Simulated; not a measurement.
# Ga4Cl8H4, a composed functional: a self-consistent calculation at fixed positions

Program: an electronic-structure code (development build), plane waves with its own PAW datasets. The cell is strained, with displaced atoms. It was generated, and needn't be a real material.

## Input

Lengths are in Å, energies in eV and positions fractional. Keys for the starting density, mixing and convergence are left out.

```yaml
crystal:
  lattice:
    - [6.349308, 0.121641, 0.048848]
    - [3.057651, -6.237243, -0.003059]
    - [0.543947, -0.0336, -9.826104]
  atoms:
    - { symbol: Ga, position: [0.355819, 0.712176, 0.447923] }
    - { symbol: Ga, position: [0.921243, 0.735361, 0.063695] }
    - { symbol: Ga, position: [0.682522, 0.235906, 0.596476] }
    - { symbol: Ga, position: [0.086398, 0.252334, 0.926358] }
    - { symbol: Cl, position: [0.969196, 0.790468, 0.410055] }
    - { symbol: Cl, position: [0.239114, 0.780364, 0.081895] }
    - { symbol: Cl, position: [0.034266, 0.211984, 0.567493] }
    - { symbol: Cl, position: [0.763384, 0.222951, 0.910719] }
    - { symbol: Cl, position: [0.437965, 0.629746, 0.642615] }
    - { symbol: Cl, position: [0.911784, 0.633544, 0.854085] }
    - { symbol: Cl, position: [0.581807, 0.351849, 0.37118] }
    - { symbol: Cl, position: [0.051359, 0.359767, 0.152715] }
    - { symbol: H, position: [0.404578, 0.896161, 0.371805] }
    - { symbol: H, position: [0.695999, 0.894687, 0.114551] }
    - { symbol: H, position: [0.605521, 0.111116, 0.626016] }
    - { symbol: H, position: [0.286806, 0.113812, 0.861941] }
kpoints:
  mp_grid: { grid: [3, 3, 2], shift: [0.0, 0.0, 0.0] }
magnetization:
  spin_polarized: false
scf:
  occupations: { method: fermi_dirac }
  lower_state_search: "off"
hamiltonian:
  pseudopotentials: { kind: paw }
  xc: { exchange: r2scan, correlation: pbe }
basis:
  ecutwfc: 500
```

## Result

- Free energy: -23903.4835 eV per cell, -1493.9677 eV per atom (its zero depends on the PAW datasets)
- Energy extrapolated to zero smearing: -23903.4835 eV per cell
- Valence electrons: 112
- k-points at the start of the run: 10
- Spin: not polarised

Electrons near each atom are the smooth valence density's integral over a sphere (radii in Å: Ga 1.40, Cl 1.28, H 0.66). The spheres may overlap, only waves up to 11 Å⁻¹ are summed, and the values aren't ionic charges.

| Atom | Electrons |
|---|---|
| Ga 1 | 12.40 |
| Ga 2 | 12.32 |
| Ga 3 | 12.46 |
| Ga 4 | 12.34 |
| Cl 5 | 6.23 |
| Cl 6 | 6.27 |
| Cl 7 | 6.27 |
| Cl 8 | 6.30 |
| Cl 9 | 6.41 |
| Cl 10 | 6.29 |
| Cl 11 | 6.27 |
| Cl 12 | 6.23 |
| H 13 | 0.65 |
| H 14 | 0.71 |
| H 15 | 0.96 |
| H 16 | 0.78 |

Long-wave Fourier components of the smooth valence density, as its integral over the cell times exp(-iG·r), in electrons:

| h k l | d, Å | Re | Im |
|---|---|---|---|
| 0 0 1 | 9.830 | -0.60 | 3.34 |
| 0 1 0 | 6.295 | -10.4 | -0.94 |
| 1 0 0 | 5.750 | 18.5 | 2.69 |
| 1 1 0 | 5.577 | 18.0 | -1.02 |
| 0 1 1 | 5.322 | 18.5 | 1.18 |
| 0 1 -1 | 5.280 | -18.0 | -0.62 |
| 1 0 1 | 5.051 | 23.3 | -1.57 |
| 1 1 1 | 4.949 | -24.8 | 1.25 |
| 0 0 2 | 4.915 | 33.0 | -1.23 |
| 1 0 -1 | 4.880 | 39.2 | 1.46 |
| 1 1 -1 | 4.758 | -38.5 | -2.62 |
| 0 1 2 | 3.890 | 2.92 | 3.02 |
| 0 1 -2 | 3.858 | 1.43 | 5.89 |
| 1 0 2 | 3.811 | 15.1 | -1.74 |

This state isn't known to be the ground state.
